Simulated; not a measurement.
# Co2Te4I2CH2, r2SCAN: a self-consistent calculation at fixed positions

Program: an electronic-structure code (development build), plane waves with its own PAW datasets. The cell is a stack of two films. It was generated, and needn't be a real material.

## Input

Lengths are in Å, energies in eV and positions fractional. Keys for the starting density, mixing and convergence are left out.

```yaml
crystal:
  lattice:
    - [4.120959, -0.004969, -0.003209]
    - [-0.23113, -8.580976, 0.013233]
    - [-0.005787, -0.011348, 7.437847]
  atoms:
    - { symbol: Co, position: [0.51564, 0.600213, 0.355028] }
    - { symbol: Co, position: [0.006209, 0.109314, 0.352444] }
    - { symbol: Te, position: [0.530093, 0.910255, 0.283329] }
    - { symbol: Te, position: [0.028417, 0.209933, 0.065807] }
    - { symbol: Te, position: [0.514886, 0.295866, 0.424982] }
    - { symbol: Te, position: [0.01131, 0.561584, 0.144024] }
    - { symbol: I, position: [0.329416, 0.142914, 0.576604] }
    - { symbol: I, position: [0.667129, 0.536732, 0.662547] }
    - { symbol: C, position: [0.52756, 0.620555, 0.946997] }
    - { symbol: H, position: [0.230502, 0.859897, 0.600155] }
    - { symbol: H, position: [0.28733, 0.623578, 0.936363] }
kpoints:
  mp_grid: { grid: [5, 2, 3], shift: [0.5, 0.5, 0.0] }
magnetization:
  spin_polarized: false
scf:
  occupations: { method: cold, width: 0.0173 }
  lower_state_search: "off"
hamiltonian:
  pseudopotentials: { kind: paw }
  xc: r2scan
basis:
  ecutwfc: 500
```

## Result

- Free energy: -53557.2498 eV per cell, -4868.8409 eV per atom (its zero depends on the PAW datasets)
- Energy extrapolated to zero smearing: -53557.2501 eV per cell
- Valence electrons: 138
- k-points at the start of the run: 15
- Spin: not polarised

Electrons near each atom are the smooth valence density's integral over a sphere (radii in Å: Co 1.39, Te 1.40, I 1.40, C 1.06, H 0.66). The spheres may overlap, only waves up to 11 Å⁻¹ are summed, and the values aren't ionic charges.

| Atom | Electrons |
|---|---|
| Co 1 | 16.64 |
| Co 2 | 17.37 |
| Te 3 | 14.03 |
| Te 4 | 14.10 |
| Te 5 | 15.47 |
| Te 6 | 14.04 |
| I 7 | 16.55 |
| I 8 | 15.19 |
| C 9 | 3.70 |
| H 10 | 0.51 |
| H 11 | 1.03 |

Long-wave Fourier components of the smooth valence density, as its integral over the cell times exp(-iG·r), in electrons:

| h k l | d, Å | Re | Im |
|---|---|---|---|
| 0 1 0 | 8.581 | -10.5 | -20.4 |
| 0 0 1 | 7.438 | -31.2 | -41.0 |
| 0 1 1 | 5.629 | -6.91 | 2.62 |
| 0 1 -1 | 5.612 | -7.22 | 20.8 |
| 0 2 0 | 4.291 | 8.97 | -45.9 |
| 1 0 0 | 4.120 | -15.2 | 0.14 |
| 1 -1 0 | 3.752 | 25.5 | 0.84 |
| 0 2 1 | 3.721 | -10.6 | 7.76 |
| 0 0 2 | 3.719 | -1.70 | 2.70 |
| 0 2 -1 | 3.712 | 2.65 | 8.89 |
| 1 1 0 | 3.677 | 0.27 | -33.8 |
| 1 0 -1 | 3.606 | 34.7 | 6.19 |
| 1 0 1 | 3.602 | 31.6 | -5.85 |
| 0 1 2 | 3.416 | -1.68 | -12.3 |

This state isn't known to be the ground state.
